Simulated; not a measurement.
# Se4Tl2Fe2, PBE: a self-consistent calculation at fixed positions

Program: an electronic-structure code (development build), plane waves with its own PAW datasets. The cell is strained, with displaced atoms. It was generated, and needn't be a real material.

## Input

Lengths are in Å, energies in eV and positions fractional. Keys for the starting density, mixing and convergence are left out.

```yaml
crystal:
  lattice:
    - [-0.055264, 5.580886, -0.138223]
    - [5.877895, -2.850705, 0.134717]
    - [3.211164, 0.12404, -6.649712]
  atoms:
    - { symbol: Se, position: [0.561695, 0.045467, 0.697203] }
    - { symbol: Se, position: [0.486367, 0.968295, 0.250762] }
    - { symbol: Tl, position: [0.203895, 0.350886, 0.339356] }
    - { symbol: Tl, position: [0.846691, 0.664349, 0.601993] }
    - { symbol: Fe, position: [0.288233, 0.0079, 0.993419] }
    - { symbol: Fe, position: [0.765397, 0.992039, 0.007084] }
    - { symbol: Se, position: [0.164689, 0.383127, 0.915157] }
    - { symbol: Se, position: [0.812651, 0.651988, 0.08247] }
kpoints:
  mp_grid: { grid: [4, 4, 3], shift: [0.5, 0.5, 0.0] }
magnetization:
  spin_polarized: false
scf:
  occupations: { method: fermi_dirac }
  lower_state_search: "off"
hamiltonian:
  pseudopotentials: { kind: paw }
  xc: pbe
basis:
  ecutwfc: 420
```

## Result

- Free energy: -53726.3916 eV per cell, -6715.7990 eV per atom (its zero depends on the PAW datasets)
- Energy extrapolated to zero smearing: -53726.2607 eV per cell
- Valence electrons: 122
- k-points at the start of the run: 24
- Spin: not polarised

Electrons near each atom are the smooth valence density's integral over a sphere (radii in Å: Se 1.40, Tl 1.40, Fe 1.40). The spheres may overlap, only waves up to 11 Å⁻¹ are summed, and the values aren't ionic charges.

| Atom | Electrons |
|---|---|
| Se 1 | 14.84 |
| Se 2 | 15.11 |
| Tl 3 | 11.14 |
| Tl 4 | 11.10 |
| Fe 5 | 15.60 |
| Fe 6 | 15.90 |
| Se 7 | 14.88 |
| Se 8 | 15.02 |

Long-wave Fourier components of the smooth valence density, as its integral over the cell times exp(-iG·r), in electrons:

| h k l | d, Å | Re | Im |
|---|---|---|---|
| 0 0 1 | 6.679 | 35.2 | -3.37 |
| 0 1 1 | 5.421 | 20.1 | 0.17 |
| 0 1 0 | 5.294 | 25.5 | 1.38 |
| 1 -1 0 | 5.014 | -7.71 | 3.81 |
| 1 0 0 | 4.856 | -7.47 | 3.80 |
| 1 0 1 | 4.463 | 1.42 | 1.34 |
| 1 -1 -1 | 4.355 | 5.28 | 8.04 |
| 1 -1 1 | 3.736 | 6.00 | -0.19 |
| 0 1 2 | 3.599 | 23.0 | -3.14 |
| 1 0 -1 | 3.548 | 10.3 | -4.50 |
| 0 1 -1 | 3.489 | 8.13 | 1.08 |
| 0 0 2 | 3.340 | 13.6 | -7.50 |
| 1 -2 -1 | 3.204 | -13.3 | -8.37 |
| 1 1 1 | 3.160 | -19.1 | 0.99 |

This state isn't known to be the ground state.
